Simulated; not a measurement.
# Li2CaCl8Hf, a composed functional: a self-consistent calculation at fixed positions

Program: an electronic-structure code (development build), plane waves with its own PAW datasets. The cell is a known structure type with other elements put in, at an estimated volume. It was generated, and needn't be a real material.

## Input

Lengths are in Å, energies in eV and positions fractional. Keys for the starting density, mixing and convergence are left out.

```yaml
crystal:
  lattice:
    - [0.0, 6.19226, 0.0]
    - [6.19226, 0.0, 0.0]
    - [3.09613, 3.09613, -6.381558]
  atoms:
    - { symbol: Li, position: [0.5, 0.5, 0.0] }
    - { symbol: Ca, position: [0.0, 0.0, 0.0] }
    - { symbol: Cl, position: [0.557, 0.6979, 0.1796] }
    - { symbol: Cl, position: [0.3021, 0.7366, 0.8204] }
    - { symbol: Cl, position: [0.2634, 0.1225, 0.1796] }
    - { symbol: Cl, position: [0.8775, 0.443, 0.8204] }
    - { symbol: Cl, position: [0.0072, 0.609, 0.3592] }
    - { symbol: Cl, position: [0.391, 0.3664, 0.6408] }
    - { symbol: Cl, position: [0.6336, 0.0318, 0.3592] }
    - { symbol: Cl, position: [0.9682, 0.9928, 0.6408] }
    - { symbol: Hf, position: [0.25, 0.75, 0.5] }
    - { symbol: Li, position: [0.75, 0.25, 0.5] }
kpoints:
  mp_grid: { grid: [3, 3, 3], shift: [0.0, 0.0, 0.5] }
magnetization:
  spin_polarized: false
scf:
  occupations: { method: fermi_dirac }
  lower_state_search: "off"
hamiltonian:
  pseudopotentials: { kind: paw }
  xc:
    exchange: { pbe: { weight: 1.0, kappa: 0.523, mu: 0.1907 } }
    correlation: pbe
basis:
  ecutwfc: 420
```

## Result

- Free energy: -26471.0393 eV per cell, -2205.9199 eV per atom (its zero depends on the PAW datasets)
- Energy extrapolated to zero smearing: -26471.0393 eV per cell
- Valence electrons: 98
- k-points at the start of the run: 6
- Spin: not polarised

Electrons near each atom are the smooth valence density's integral over a sphere (radii in Å: Li 1.40, Ca 1.40, Cl 1.28, Hf 1.40). The spheres may overlap, only waves up to 11 Å⁻¹ are summed, and the values aren't ionic charges.

| Atom | Electrons |
|---|---|
| Li 1 | 3.05 |
| Ca 2 | 8.40 |
| Cl 3 | 6.28 |
| Cl 4 | 6.28 |
| Cl 5 | 6.28 |
| Cl 6 | 6.28 |
| Cl 7 | 6.29 |
| Cl 8 | 6.29 |
| Cl 9 | 6.29 |
| Cl 10 | 6.29 |
| Hf 11 | 23.89 |
| Li 12 | 3.02 |

Long-wave Fourier components of the smooth valence density, as its integral over the cell times exp(-iG·r), in electrons:

| h k l | d, Å | Re | Im |
|---|---|---|---|
| 0 0 1 | 6.382 | -19.7 | 0.00 |
| 0 1 0 | 5.571 | 5.02 | 23.7 |
| 0 1 1 | 5.571 | 5.02 | -23.7 |
| 1 0 0 | 5.571 | 5.02 | -23.7 |
| 1 0 1 | 5.571 | 5.02 | 23.7 |
| 1 1 1 | 4.379 | -14.6 | 0.00 |
| 1 -1 0 | 4.379 | -14.6 | 0.00 |
| 1 1 0 | 3.610 | 27.4 | -0.17 |
| 1 1 2 | 3.610 | 27.4 | 0.17 |
| 1 -1 1 | 3.610 | 27.4 | -0.17 |
| 1 -1 -1 | 3.610 | 27.4 | 0.17 |
| 0 1 2 | 3.506 | -0.49 | 9.42 |
| 0 1 -1 | 3.506 | -0.49 | -9.42 |
| 1 0 2 | 3.506 | -0.49 | -9.42 |

This state isn't known to be the ground state.
